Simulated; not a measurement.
# SrPt, r2SCAN: a self-consistent calculation at fixed positions

Program: an electronic-structure code (development build), plane waves with its own PAW datasets. The cell is a known structure type with other elements put in, then strained and with its atoms displaced. It was generated, and needn't be a real material.

## Input

Lengths are in Å, energies in eV and positions fractional. Keys for the starting density, mixing and convergence are left out.

```yaml
crystal:
  lattice:
    - [-0.001918, 2.914133, 2.734264]
    - [2.635517, 0.047354, 2.684992]
    - [2.680811, 2.910156, 0.002059]
  atoms:
    - { symbol: Sr, position: [0.011925, 0.988921, 0.023824] }
    - { symbol: Pt, position: [0.518603, 0.459856, 0.511804] }
kpoints:
  mp_grid: { grid: [6, 6, 6], shift: [0.5, 0.5, 0.0] }
magnetization:
  spin_polarized: false
scf:
  occupations: { method: methfessel_paxton, width: 0.0251 }
  lower_state_search: "off"
hamiltonian:
  pseudopotentials: { kind: paw }
  xc: r2scan
basis:
  ecutwfc: 500
```

## Result

- Free energy: -16091.9621 eV per cell, -8045.9811 eV per atom (its zero depends on the PAW datasets)
- Energy extrapolated to zero smearing: -16091.9621 eV per cell
- Valence electrons: 28
- k-points at the start of the run: 108
- Spin: not polarised

Electrons near each atom are the smooth valence density's integral over a sphere (radii in Å: Sr 1.40, Pt 1.40). The spheres may overlap, only waves up to 11 Å⁻¹ are summed, and the values aren't ionic charges.

| Atom | Electrons |
|---|---|
| Sr 1 | 8.50 |
| Pt 2 | 17.32 |

Long-wave Fourier components of the smooth valence density, as its integral over the cell times exp(-iG·r), in electrons:

| h k l | d, Å | Re | Im |
|---|---|---|---|
| 1 0 0 | 3.193 | -6.55 | 0.98 |
| 0 0 1 | 3.189 | -6.63 | 0.11 |
| 1 1 1 | 3.187 | -6.64 | -1.48 |
| 0 1 0 | 3.117 | -6.15 | -2.50 |
| 1 0 1 | 2.888 | 14.8 | -3.01 |
| 1 1 0 | 2.708 | 13.9 | 1.33 |
| 0 1 1 | 2.659 | 13.5 | 1.42 |
| 2 1 1 | 1.994 | 8.59 | -0.87 |
| 1 1 2 | 1.972 | 8.35 | -0.74 |
| 0 1 -1 | 1.957 | 7.97 | 2.45 |
| 1 -1 0 | 1.941 | 7.75 | -2.50 |
| 1 0 -1 | 1.914 | 7.90 | -0.10 |
| 1 2 1 | 1.880 | 7.33 | 1.60 |
| 2 1 2 | 1.731 | -3.37 | 0.07 |

This state isn't known to be the ground state.
